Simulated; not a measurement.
# PdH3Sr, a composed functional: a self-consistent calculation at fixed positions

Program: an electronic-structure code (development build), plane waves with its own PAW datasets. The cell is a known structure type with other elements put in, at an estimated volume. It was generated, and needn't be a real material.

## Input

Lengths are in Å, energies in eV and positions fractional. Keys for the starting density, mixing and convergence are left out.

```yaml
crystal:
  lattice:
    - [3.735922, 0.0, 0.0]
    - [0.0, 3.735922, 0.0]
    - [0.0, 0.0, 3.735922]
  atoms:
    - { symbol: Pd, position: [0.0, 0.0, 0.0] }
    - { symbol: H, position: [0.5, 0.0, 0.0] }
    - { symbol: H, position: [0.0, 0.5, 0.0] }
    - { symbol: H, position: [0.0, 0.0, 0.5] }
    - { symbol: Sr, position: [0.5, 0.5, 0.5] }
kpoints:
  mp_grid: { grid: [5, 5, 5], shift: [0.5, 0.5, 0.5] }
magnetization:
  spin_polarized: false
scf:
  occupations: { method: fermi_dirac }
  lower_state_search: "off"
hamiltonian:
  pseudopotentials: { kind: paw }
  xc: { exchange: r2scan, correlation: pbe }
basis:
  ecutwfc: 500
```

## Result

- Free energy: -10591.0373 eV per cell, -2118.2075 eV per atom (its zero depends on the PAW datasets)
- Energy extrapolated to zero smearing: -10591.0194 eV per cell
- Valence electrons: 31
- k-points at the start of the run: 10
- Spin: not polarised

Electrons near each atom are the smooth valence density's integral over a sphere (radii in Å: Pd 1.40, H 0.66, Sr 1.40). The spheres may overlap, only waves up to 11 Å⁻¹ are summed, and the values aren't ionic charges.

| Atom | Electrons |
|---|---|
| Pd 1 | 17.60 |
| H 2 | 0.68 |
| H 3 | 0.68 |
| H 4 | 0.68 |
| Sr 5 | 8.09 |

Long-wave Fourier components of the smooth valence density, as its integral over the cell times exp(-iG·r), in electrons:

| h k l | d, Å | Re | Im |
|---|---|---|---|
| 0 0 1 | 3.736 | 8.53 | 0.00 |
| 0 1 0 | 3.736 | 8.53 | 0.00 |
| 1 0 0 | 3.736 | 8.53 | 0.00 |
| 0 1 1 | 2.642 | 13.7 | 0.00 |
| 0 1 -1 | 2.642 | 13.7 | 0.00 |
| 1 0 1 | 2.642 | 13.7 | 0.00 |
| 1 0 -1 | 2.642 | 13.7 | 0.00 |
| 1 1 0 | 2.642 | 13.7 | 0.00 |
| 1 -1 0 | 2.642 | 13.7 | 0.00 |
| 1 1 1 | 2.157 | 3.91 | 0.00 |
| 1 1 -1 | 2.157 | 3.91 | 0.00 |
| 1 -1 1 | 2.157 | 3.91 | 0.00 |
| 1 -1 -1 | 2.157 | 3.91 | 0.00 |
| 0 0 2 | 1.868 | 9.70 | 0.00 |

This state isn't known to be the ground state.
